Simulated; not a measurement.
# Pb4Te4Ir6, PBE: a self-consistent calculation at fixed positions

Program: an electronic-structure code (development build), plane waves with its own PAW datasets. The cell is a known structure type with other elements put in, then strained and with its atoms displaced. It was generated, and needn't be a real material.

## Input

Lengths are in Å, energies in eV and positions fractional. Keys for the starting density, mixing and convergence are left out.

```yaml
crystal:
  lattice:
    - [8.753518, -0.012245, 0.002755]
    - [-0.008456, 6.033984, 0.008117]
    - [0.002024, 0.008636, 6.449049]
  atoms:
    - { symbol: Pb, position: [0.252151, 0.766591, 0.834028] }
    - { symbol: Pb, position: [0.765125, 0.269894, 0.181635] }
    - { symbol: Pb, position: [0.270704, 0.257434, 0.292467] }
    - { symbol: Pb, position: [0.766725, 0.787955, 0.77585] }
    - { symbol: Te, position: [0.005264, 0.273313, 0.662535] }
    - { symbol: Te, position: [0.537406, 0.233957, 0.646134] }
    - { symbol: Te, position: [0.449501, 0.799914, 0.311615] }
    - { symbol: Te, position: [0.046097, 0.770615, 0.336681] }
    - { symbol: Ir, position: [0.278704, 0.272146, 0.788254] }
    - { symbol: Ir, position: [0.754663, 0.738292, 0.17536] }
    - { symbol: Ir, position: [0.003437, 0.98073, 0.034267] }
    - { symbol: Ir, position: [0.486101, 0.456917, 0.026151] }
    - { symbol: Ir, position: [0.531375, 0.031058, 0.054472] }
    - { symbol: Ir, position: [0.038156, 0.511099, 0.97748] }
kpoints:
  mp_grid: { grid: [2, 3, 3], shift: [0.0, 0.0, 0.0] }
magnetization:
  spin_polarized: false
scf:
  occupations: { method: fermi_dirac }
  lower_state_search: "off"
hamiltonian:
  pseudopotentials: { kind: paw }
  xc: pbe
basis:
  ecutwfc: 420
```

## Result

- Free energy: -147152.8487 eV per cell, -10510.9178 eV per atom (its zero depends on the PAW datasets)
- Energy extrapolated to zero smearing: -147152.6904 eV per cell
- Valence electrons: 222
- k-points at the start of the run: 10
- Spin: not polarised

Electrons near each atom are the smooth valence density's integral over a sphere (radii in Å: Pb 1.40, Te 1.40, Ir 1.40). The spheres may overlap, only waves up to 11 Å⁻¹ are summed, and the values aren't ionic charges.

| Atom | Electrons |
|---|---|
| Pb 1 | 12.08 |
| Pb 2 | 12.08 |
| Pb 3 | 11.97 |
| Pb 4 | 12.02 |
| Te 5 | 14.24 |
| Te 6 | 14.20 |
| Te 7 | 14.37 |
| Te 8 | 14.28 |
| Ir 9 | 16.08 |
| Ir 10 | 15.93 |
| Ir 11 | 16.06 |
| Ir 12 | 15.94 |
| Ir 13 | 16.25 |
| Ir 14 | 16.00 |

Long-wave Fourier components of the smooth valence density, as its integral over the cell times exp(-iG·r), in electrons:

| h k l | d, Å | Re | Im |
|---|---|---|---|
| 1 0 0 | 8.754 | -1.22 | -8.04 |
| 0 0 1 | 6.449 | 50.4 | -9.51 |
| 0 1 0 | 6.034 | 4.35 | -4.72 |
| 1 0 1 | 5.194 | 16.5 | 12.6 |
| 1 0 -1 | 5.191 | -16.3 | 0.06 |
| 1 -1 0 | 4.974 | 12.2 | -6.55 |
| 1 1 0 | 4.962 | -21.1 | 20.4 |
| 0 1 1 | 4.412 | 23.4 | -0.69 |
| 0 1 -1 | 4.400 | -29.4 | 15.9 |
| 2 0 0 | 4.377 | 27.4 | -2.83 |
| 1 -1 -1 | 3.942 | 10.9 | -2.87 |
| 1 1 1 | 3.937 | -5.76 | 3.55 |
| 1 -1 1 | 3.935 | 0.12 | 3.45 |
| 1 1 -1 | 3.928 | 5.63 | 18.3 |

This state isn't known to be the ground state.
